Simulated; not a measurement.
# Ga4P4C, PBE: a self-consistent calculation at fixed positions

Program: an electronic-structure code (development build), plane waves with its own PAW datasets. The cell is a crystal's, with a point defect. It was generated, and needn't be a real material.

## Input

Lengths are in Å, energies in eV and positions fractional. Keys for the starting density, mixing and convergence are left out.

```yaml
crystal:
  lattice:
    - [-2.72178, 5.669652, 2.738454]
    - [2.791016, -2.95848, 5.793453]
    - [2.78602, 2.884254, -0.034615]
  atoms:
    - { symbol: Ga, position: [0.012945, 0.998816, 0.989932] }
    - { symbol: Ga, position: [0.017052, 0.466632, 0.470946] }
    - { symbol: Ga, position: [0.505653, 0.78452, 0.746786] }
    - { symbol: Ga, position: [0.509919, 0.232479, 0.261771] }
    - { symbol: P, position: [0.096352, 0.200459, 0.440371] }
    - { symbol: P, position: [0.093376, 0.701515, 0.01783] }
    - { symbol: P, position: [0.664809, 0.942997, 0.08478] }
    - { symbol: P, position: [0.62585, 0.403809, 0.703871] }
    - { symbol: C, position: [0.762543, 0.163675, 0.721875] }
kpoints:
  mp_grid: { grid: [3, 3, 5], shift: [0.5, 0.0, 0.0] }
magnetization:
  spin_polarized: false
scf:
  occupations: { method: methfessel_paxton, width: 0.0324 }
hamiltonian:
  pseudopotentials: { kind: paw }
  xc: pbe
total_charge: -2
basis:
  ecutwfc: 420
```

## Result

- Free energy: -18386.5379 eV per cell, -2042.9487 eV per atom (its zero depends on the PAW datasets)
- Energy extrapolated to zero smearing: -18386.5379 eV per cell
- Valence electrons: 78
- k-points at the start of the run: 23
- Spin: not polarised

Electrons near each atom are the smooth valence density's integral over a sphere (radii in Å: Ga 1.40, P 1.39, C 1.06). The spheres may overlap, only waves up to 11 Å⁻¹ are summed, and the values aren't ionic charges.

| Atom | Electrons |
|---|---|
| Ga 1 | 12.42 |
| Ga 2 | 12.46 |
| Ga 3 | 12.18 |
| Ga 4 | 12.24 |
| P 5 | 5.01 |
| P 6 | 4.59 |
| P 7 | 5.02 |
| P 8 | 4.69 |
| C 9 | 3.64 |

Long-wave Fourier components of the smooth valence density, as its integral over the cell times exp(-iG·r), in electrons:

| h k l | d, Å | Re | Im |
|---|---|---|---|
| 0 1 0 | 6.967 | 6.50 | -6.55 |
| 1 0 0 | 6.411 | 1.96 | 4.32 |
| 1 -1 0 | 5.187 | -6.12 | 4.34 |
| 1 1 0 | 4.356 | 0.24 | 1.24 |
| 1 0 1 | 3.845 | -3.41 | -2.15 |
| 0 0 1 | 3.805 | 0.34 | 1.56 |
| 1 -1 1 | 3.488 | -1.11 | -3.65 |
| 0 2 0 | 3.484 | -2.34 | 4.65 |
| 0 1 1 | 3.372 | 3.43 | 9.72 |
| 1 -2 0 | 3.311 | 33.1 | 2.62 |
| 0 1 -1 | 3.307 | 35.2 | 6.28 |
| 1 1 1 | 3.257 | 35.4 | 10.4 |
| 2 0 0 | 3.205 | 35.2 | -12.7 |
| 2 -1 0 | 3.125 | 2.16 | 0.39 |

This state isn't known to be the ground state.
